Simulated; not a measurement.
# Cu4H2, PBE +U with spin-orbit coupling: a self-consistent calculation at fixed positions

Program: an electronic-structure code (development build), plane waves with its own PAW datasets. The cell is a known structure type with other elements put in, at an estimated volume. It was generated, and needn't be a real material.

## Input

Lengths are in Å, energies in eV and positions fractional. Keys for the starting density, mixing and convergence are left out.

```yaml
crystal:
  lattice:
    - [4.46824671, 0.0, 0.0]
    - [2.66238336, -1.50277365, -4.44767772]
    - [2.66238336, 1.50277365, -4.44767772]
  atoms:
    - { symbol: Cu, position: [0.0, 0.0, 0.0], spin: 1, spin_axis: [0.4933, 0.27844, -0.82409] }
    - { symbol: Cu, position: [0.5, 0.5, 0.5], spin: 1, spin_axis: [0.4933, 0.27844, -0.82409] }
    - { symbol: Cu, position: [0.25, 0.25, 0.25], spin: 1, spin_axis: [0.4933, 0.27844, -0.82409] }
    - { symbol: Cu, position: [0.75, 0.75, 0.75], spin: 1, spin_axis: [0.4933, 0.27844, -0.82409] }
    - { symbol: H, position: [0.375, 0.375, 0.375] }
    - { symbol: H, position: [0.875, 0.875, 0.875] }
kpoints:
  mp_grid: { grid: [5, 6, 6], shift: [0.0, 0.0, 0.0] }
magnetization:
  noncollinear: true
  spin_orbit: true
scf:
  occupations: { method: fermi_dirac }
hamiltonian:
  pseudopotentials: { kind: paw_fr }
  xc: pbe
  hubbard:
    projectors: all-electron-ortho-atomic
    sites: [{ species: Cu, l: d, u_eff: 4.65 }]
basis:
  ecutwfc: 420
```

## Result

- Free energy: -26530.9877 eV per cell, -4421.8313 eV per atom (its zero depends on the PAW datasets)
- Energy extrapolated to zero smearing: -26530.9744 eV per cell
- Valence electrons: 78
- k-points at the start of the run: 92
- Spin: spinor wavefunctions, with every site's spin moment under 0.01 μB

Electrons near each atom are the smooth valence density's integral over a sphere (radii in Å: Cu 1.40, H 0.66). The spheres may overlap, only waves up to 11 Å⁻¹ are summed, and the values aren't ionic charges.

| Atom | Electrons |
|---|---|
| Cu 1 | 18.59 |
| Cu 2 | 18.59 |
| Cu 3 | 18.59 |
| Cu 4 | 18.59 |
| H 5 | 0.68 |
| H 6 | 0.68 |

Eigenvalues of the Hubbard occupation matrices (spin and orbital together):

- Cu 1 3d: 0.98 0.98 0.98 0.98 0.99 0.99 0.99 0.99 0.99 0.99
- Cu 2 3d: 0.98 0.98 0.98 0.98 0.99 0.99 0.99 0.99 0.99 0.99
- Cu 3 3d: 0.98 0.98 0.98 0.98 0.99 0.99 0.99 0.99 0.99 0.99
- Cu 4 3d: 0.98 0.98 0.98 0.98 0.99 0.99 0.99 0.99 0.99 0.99

Long-wave Fourier components of the smooth valence density, as its integral over the cell times exp(-iG·r), in electrons:

| h k l | d, Å | Re | Im |
|---|---|---|---|
| 0 1 1 | 4.448 | 0.00 | 1.54 |
| 1 0 1 | 2.490 | 0.00 | 1.13 |
| 1 1 0 | 2.490 | 0.00 | 1.13 |
| 1 1 2 | 2.224 | 48.3 | 0.00 |
| 1 2 1 | 2.224 | 48.3 | 0.00 |
| 0 2 2 | 2.224 | 48.3 | 0.00 |
| 2 1 1 | 2.224 | 48.3 | 0.00 |
| 1 0 -1 | 2.125 | 48.6 | 0.00 |
| 1 -1 0 | 2.125 | 48.6 | 0.00 |
| 2 2 2 | 2.070 | 0.00 | -0.76 |
| 2 0 0 | 1.917 | 0.00 | 0.77 |
| 1 2 3 | 1.705 | 0.00 | -0.56 |
| 1 3 2 | 1.705 | 0.00 | -0.56 |
| 2 3 3 | 1.654 | 39.1 | 0.00 |

This state isn't known to be the ground state.
